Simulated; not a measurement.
# PaNa3F8, PBE: a self-consistent calculation at fixed positions

Program: an electronic-structure code (development build), plane waves with its own PAW datasets. The cell is strained, with displaced atoms. It was generated, and needn't be a real material.

## Input

Lengths are in Å, energies in eV and positions fractional. Keys for the starting density, mixing and convergence are left out.

```yaml
crystal:
  lattice:
    - [-0.011319, 5.546406, -0.019861]
    - [5.607595, -0.011319, 0.009807]
    - [2.788363, 2.787341, -5.599915]
  atoms:
    - { symbol: Pa, position: [0.022057, 0.995473, 0.002633] }
    - { symbol: Na, position: [0.284834, 0.75734, 0.454974] }
    - { symbol: Na, position: [0.736799, 0.242282, 0.491475] }
    - { symbol: Na, position: [0.462782, 0.493839, 0.006141] }
    - { symbol: F, position: [0.330162, 0.332262, 0.790428] }
    - { symbol: F, position: [0.339936, 0.884069, 0.769606] }
    - { symbol: F, position: [0.907172, 0.887316, 0.735875] }
    - { symbol: F, position: [0.900374, 0.365601, 0.752826] }
    - { symbol: F, position: [0.64144, 0.107824, 0.239] }
    - { symbol: F, position: [0.652601, 0.651943, 0.225032] }
    - { symbol: F, position: [0.110362, 0.630334, 0.250625] }
    - { symbol: F, position: [0.107193, 0.099347, 0.260897] }
kpoints:
  mp_grid: { grid: [4, 4, 3], shift: [0.0, 0.0, 0.0] }
magnetization:
  spin_polarized: false
scf:
  occupations: { method: fermi_dirac }
  lower_state_search: "off"
hamiltonian:
  pseudopotentials: { kind: paw }
  xc: pbe
basis:
  ecutwfc: 420
```

## Result

- Free energy: -24591.0524 eV per cell, -2049.2544 eV per atom (its zero depends on the PAW datasets)
- Energy extrapolated to zero smearing: -24591.0524 eV per cell
- Valence electrons: 96
- k-points at the start of the run: 26
- Spin: not polarised

Electrons near each atom are the smooth valence density's integral over a sphere (radii in Å: Pa 1.40, Na 1.40, F 0.96). The spheres may overlap, only waves up to 11 Å⁻¹ are summed, and the values aren't ionic charges.

| Atom | Electrons |
|---|---|
| Pa 1 | 9.66 |
| Na 2 | 8.35 |
| Na 3 | 8.26 |
| Na 4 | 8.25 |
| F 5 | 6.75 |
| F 6 | 6.73 |
| F 7 | 6.66 |
| F 8 | 6.66 |
| F 9 | 6.69 |
| F 10 | 6.70 |
| F 11 | 6.71 |
| F 12 | 6.70 |

Long-wave Fourier components of the smooth valence density, as its integral over the cell times exp(-iG·r), in electrons:

| h k l | d, Å | Re | Im |
|---|---|---|---|
| 0 0 1 | 5.595 | 4.37 | -3.29 |
| 0 1 0 | 5.020 | 5.78 | 0.18 |
| 0 1 1 | 5.006 | 4.22 | -0.15 |
| 1 0 1 | 4.983 | 3.87 | -1.55 |
| 1 0 0 | 4.955 | 4.82 | -4.27 |
| 1 -1 0 | 3.951 | -0.23 | 0.46 |
| 1 1 1 | 3.935 | -0.19 | -1.07 |
| 1 -1 1 | 3.239 | 27.1 | 1.52 |
| 1 1 2 | 3.223 | 26.5 | 4.19 |
| 1 -1 -1 | 3.216 | 24.0 | -2.40 |
| 1 1 0 | 3.215 | 23.4 | -0.07 |
| 0 1 -1 | 3.111 | -8.57 | -0.56 |
| 1 0 2 | 3.105 | -0.35 | -1.40 |
| 0 1 2 | 3.101 | -4.67 | -1.28 |

This state isn't known to be the ground state.
